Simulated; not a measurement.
# PdS2, r2SCAN: a self-consistent calculation at fixed positions

Program: an electronic-structure code (development build), plane waves with its own PAW datasets. The cell is a known structure type with other elements put in, then strained and with its atoms displaced. It was generated, and needn't be a real material.

## Input

Lengths are in Å, energies in eV and positions fractional. Keys for the starting density, mixing and convergence are left out.

```yaml
crystal:
  lattice:
    - [3.564348, -0.000554, 0.000959]
    - [-1.782653, 3.071577, -0.002422]
    - [0.001304, -0.003049, 4.835488]
  atoms:
    - { symbol: Pd, position: [0.994082, 0.061175, 0.969871] }
    - { symbol: S, position: [0.340066, 0.692359, 0.278211] }
    - { symbol: S, position: [0.664748, 0.380648, 0.745197] }
kpoints:
  mp_grid: { grid: [6, 6, 4], shift: [0.0, 0.0, 0.5] }
magnetization:
  spin_polarized: false
scf:
  occupations: { method: fermi_dirac }
  lower_state_search: "off"
hamiltonian:
  pseudopotentials: { kind: paw }
  xc: r2scan
basis:
  ecutwfc: 500
```

## Result

- Free energy: -8797.7011 eV per cell, -2932.5670 eV per atom (its zero depends on the PAW datasets)
- Energy extrapolated to zero smearing: -8797.6840 eV per cell
- Valence electrons: 30
- k-points at the start of the run: 72
- Spin: not polarised

Electrons near each atom are the smooth valence density's integral over a sphere (radii in Å: Pd 1.40, S 1.32). The spheres may overlap, only waves up to 11 Å⁻¹ are summed, and the values aren't ionic charges.

| Atom | Electrons |
|---|---|
| Pd 1 | 17.53 |
| S 2 | 5.16 |
| S 3 | 5.41 |

Long-wave Fourier components of the smooth valence density, as its integral over the cell times exp(-iG·r), in electrons:

| h k l | d, Å | Re | Im |
|---|---|---|---|
| 0 0 1 | 4.835 | 13.8 | 2.83 |
| 1 -1 0 | 3.083 | 8.62 | 4.34 |
| 1 0 0 | 3.083 | 9.02 | 0.49 |
| 0 1 0 | 3.071 | 8.04 | -3.75 |
| 1 -1 1 | 2.601 | 11.9 | 6.40 |
| 1 0 -1 | 2.599 | 13.5 | -1.37 |
| 1 0 1 | 2.599 | 6.89 | 2.56 |
| 1 -1 -1 | 2.599 | 6.75 | 1.43 |
| 0 1 -1 | 2.594 | 5.62 | -5.07 |
| 0 1 1 | 2.591 | 13.2 | -2.94 |
| 0 0 2 | 2.418 | 5.67 | 3.97 |
| 1 -1 2 | 1.904 | 5.00 | 4.96 |
| 1 0 -2 | 1.903 | 6.80 | -2.25 |
| 1 0 2 | 1.902 | 7.04 | 2.64 |

This state isn't known to be the ground state.
